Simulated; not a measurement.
# Sn4As4Na4, PBEsol: a self-consistent calculation at fixed positions

Program: an electronic-structure code (development build), plane waves with its own PAW datasets. The cell is a slab in vacuum. It was generated, and needn't be a real material.

## Input

Lengths are in Å, energies in eV and positions fractional. Keys for the starting density, mixing and convergence are left out.

```yaml
crystal:
  lattice:
    - [12.197534, 0.0, 0.0]
    - [0.188696, 4.044034, 0.0]
    - [0.0, 0.0, 17.631896]
  atoms:
    - { symbol: Sn, position: [0.371758, 0.438768, 0.159056] }
    - { symbol: Sn, position: [0.371866, 0.91991, 0.368405] }
    - { symbol: Sn, position: [0.851143, 0.453985, 0.173502] }
    - { symbol: Sn, position: [0.883823, 0.927353, 0.365439] }
    - { symbol: As, position: [0.47578, 0.387012, 0.023796] }
    - { symbol: As, position: [0.478653, 0.929378, 0.224205] }
    - { symbol: As, position: [0.979741, 0.910131, 0.098944] }
    - { symbol: As, position: [0.994005, 0.444198, 0.290179] }
    - { symbol: Na, position: [0.654921, 0.922413, 0.093982] }
    - { symbol: Na, position: [0.662829, 0.39894, 0.299282] }
    - { symbol: Na, position: [0.153721, 0.397367, 0.026834] }
    - { symbol: Na, position: [0.162894, 0.962896, 0.236623] }
kpoints:
  mp_grid: { grid: [2, 5, 1], shift: [0.5, 0.0, 0.0] }
magnetization:
  spin_polarized: false
scf:
  occupations: { method: fermi_dirac }
  lower_state_search: "off"
hamiltonian:
  pseudopotentials: { kind: paw }
  xc: pbesol
basis:
  ecutwfc: 420
```

## Result

- Free energy: -48952.3545 eV per cell, -4079.3629 eV per atom (its zero depends on the PAW datasets)
- Energy extrapolated to zero smearing: -48952.1857 eV per cell
- Valence electrons: 152
- k-points at the start of the run: 5
- Spin: not polarised

Electrons near each atom are the smooth valence density's integral over a sphere (radii in Å: Sn 1.40, As 1.40, Na 1.40). The spheres may overlap, only waves up to 11 Å⁻¹ are summed, and the values aren't ionic charges.

| Atom | Electrons |
|---|---|
| Sn 1 | 12.24 |
| Sn 2 | 12.00 |
| Sn 3 | 12.16 |
| Sn 4 | 12.12 |
| As 5 | 13.71 |
| As 6 | 13.99 |
| As 7 | 13.80 |
| As 8 | 13.96 |
| Na 9 | 8.18 |
| Na 10 | 8.17 |
| Na 11 | 8.12 |
| Na 12 | 8.20 |

Long-wave Fourier components of the smooth valence density, as the integral over the cell of the density times exp(-iG·r), in electrons:

| h k l | d, Å | Re | Im |
|---|---|---|---|
| 0 0 1 | 17.632 | 34.9 | -108 |
| 1 0 0 | 12.184 | -0.50 | -1.30 |
| 1 0 1 | 10.024 | -4.85 | -8.94 |
| 1 0 -1 | 10.024 | -10.3 | -0.21 |
| 0 0 2 | 8.816 | -27.3 | -19.3 |
| 1 0 2 | 7.142 | -7.27 | -1.03 |
| 1 0 -2 | 7.142 | -6.63 | -8.86 |
| 2 0 0 | 6.092 | 36.1 | 30.0 |
| 0 0 3 | 5.877 | 16.4 | -10.4 |
| 2 0 1 | 5.758 | 40.1 | -31.7 |
| 2 0 -1 | 5.758 | -9.69 | 13.8 |
| 1 0 3 | 5.294 | 6.42 | -5.30 |
| 1 0 -3 | 5.294 | -2.45 | 1.05 |
| 2 0 2 | 5.012 | -7.28 | -16.4 |

This state isn't known to be the ground state.
